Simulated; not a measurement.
# Se3, PBE: a self-consistent calculation at fixed positions

Program: an electronic-structure code (development build), plane waves with its own PAW datasets. The cell is a known structure type with other elements put in, then strained and with its atoms displaced. It was generated, and needn't be a real material.

## Input

Lengths are in Å, energies in eV and positions fractional. Keys for the starting density, mixing and convergence are left out.

```yaml
crystal:
  lattice:
    - [4.002645, -0.014401, 0.015394]
    - [-2.013794, 3.486093, -0.035653]
    - [0.020475, -0.042934, 5.250629]
  atoms:
    - { symbol: Se, position: [0.231252, 0.974463, 0.279203] }
    - { symbol: Se, position: [0.003105, 0.275986, 0.677551] }
    - { symbol: Se, position: [0.757351, 0.763247, 0.951891] }
kpoints:
  mp_grid: { grid: [5, 5, 4], shift: [0.0, 0.5, 0.0] }
magnetization:
  spin_polarized: false
scf:
  occupations: { method: fermi_dirac }
  lower_state_search: "off"
hamiltonian:
  pseudopotentials: { kind: paw }
  xc: pbe
basis:
  ecutwfc: 420
```

## Result

- Free energy: -16406.8217 eV per cell, -5468.9406 eV per atom (its zero depends on the PAW datasets)
- Energy extrapolated to zero smearing: -16406.8152 eV per cell
- Valence electrons: 48
- k-points at the start of the run: 51
- Spin: not polarised

Electrons near each atom are the smooth valence density's integral over a sphere (radii in Å: Se 1.40). The spheres may overlap, only waves up to 11 Å⁻¹ are summed, and the values aren't ionic charges.

| Atom | Electrons |
|---|---|
| Se 1 | 14.84 |
| Se 2 | 14.88 |
| Se 3 | 14.96 |

Long-wave Fourier components of the smooth valence density, as its integral over the cell times exp(-iG·r), in electrons:

| h k l | d, Å | Re | Im |
|---|---|---|---|
| 0 0 1 | 5.250 | 4.53 | 2.87 |
| 1 -1 0 | 3.480 | 9.53 | 0.30 |
| 0 1 0 | 3.478 | 10.6 | 1.92 |
| 1 0 0 | 3.459 | 13.6 | -0.20 |
| 0 1 -1 | 2.922 | -8.28 | 26.0 |
| 1 -1 1 | 2.921 | -9.10 | -0.05 |
| 1 0 -1 | 2.890 | 8.84 | 3.59 |
| 1 0 1 | 2.886 | -17.7 | 20.4 |
| 1 -1 -1 | 2.881 | 30.6 | -4.50 |
| 0 1 1 | 2.878 | 7.57 | 2.76 |
| 0 0 2 | 2.625 | -7.22 | 1.35 |
| 0 1 -2 | 2.112 | 5.51 | 6.29 |
| 1 -1 2 | 2.111 | 17.0 | 8.43 |
| 1 0 -2 | 2.092 | -3.76 | 20.2 |

This state isn't known to be the ground state.
